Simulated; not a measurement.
# YTaBa2O6, r2SCAN: a self-consistent calculation at fixed positions

Program: an electronic-structure code (development build), plane waves with its own PAW datasets. The cell matches entry 7117503 of the Crystallography Open Database, at 1.044 times its volume per atom.

## Input

Lengths are in Å, energies in eV and positions fractional. Keys for the starting density, mixing and convergence are left out.

```yaml
crystal:
  lattice:
    - [0.0, 4.27447188, 4.27447188]
    - [4.27447188, 0.0, 4.27447188]
    - [4.27447188, 4.27447188, 0.0]
  atoms:
    - { symbol: "Y", position: [0.0, 0.0, 0.0] }
    - { symbol: Ta, position: [0.5, 0.5, 0.5] }
    - { symbol: Ba, position: [0.25, 0.25, 0.25] }
    - { symbol: Ba, position: [0.75, 0.75, 0.75] }
    - { symbol: O, position: [0.74, 0.26, 0.26] }
    - { symbol: O, position: [0.26, 0.74, 0.26] }
    - { symbol: O, position: [0.26, 0.74, 0.74] }
    - { symbol: O, position: [0.74, 0.26, 0.74] }
    - { symbol: O, position: [0.26, 0.26, 0.74] }
    - { symbol: O, position: [0.74, 0.74, 0.26] }
kpoints:
  mp_grid: { grid: [4, 4, 4], shift: [0.0, 0.0, 0.0] }
magnetization:
  spin_polarized: false
scf:
  occupations: { method: fermi_dirac, width: 0.04 }
  lower_state_search: "off"
hamiltonian:
  pseudopotentials: { kind: paw }
  xc: r2scan
basis:
  ecutwfc: 500
```

## Result

- Free energy: -29163.3714 eV per cell, -2916.3371 eV per atom (its zero depends on the PAW datasets)
- Energy extrapolated to zero smearing: -29163.3714 eV per cell
- Valence electrons: 80
- k-points at the start of the run: 8
- Spin: not polarised

Electrons near each atom are the smooth valence density's integral over a sphere (radii in Å: Y 1.40, Ta 1.40, Ba 1.40, O 0.95). The spheres may overlap, only waves up to 11 Å⁻¹ are summed, and the values aren't ionic charges.

| Atom | Electrons |
|---|---|
| Y 1 | 9.16 |
| Ta 2 | 11.44 |
| Ba 3 | 7.32 |
| Ba 4 | 7.32 |
| O 5 | 5.73 |
| O 6 | 5.73 |
| O 7 | 5.73 |
| O 8 | 5.73 |
| O 9 | 5.73 |
| O 10 | 5.73 |

Long-wave Fourier components of the smooth valence density, as its integral over the cell times exp(-iG·r), in electrons:

| h k l | d, Å | Re | Im |
|---|---|---|---|
| 0 0 1 | 4.936 | -3.68 | 0.00 |
| 0 1 0 | 4.936 | -3.68 | 0.00 |
| 1 0 0 | 4.936 | -3.68 | 0.00 |
| 1 1 1 | 4.936 | -3.68 | 0.00 |
| 0 1 1 | 4.274 | 15.6 | 0.00 |
| 1 0 1 | 4.274 | 15.6 | 0.00 |
| 1 1 0 | 4.274 | 15.6 | 0.00 |
| 0 1 -1 | 3.022 | 9.60 | 0.00 |
| 1 0 -1 | 3.022 | 9.60 | 0.00 |
| 1 1 2 | 3.022 | 9.60 | 0.00 |
| 1 2 1 | 3.022 | 9.60 | 0.00 |
| 1 -1 0 | 3.022 | 9.60 | 0.00 |
| 2 1 1 | 3.022 | 9.60 | 0.00 |
| 0 1 2 | 2.578 | -0.38 | 0.00 |

This state isn't known to be the ground state.
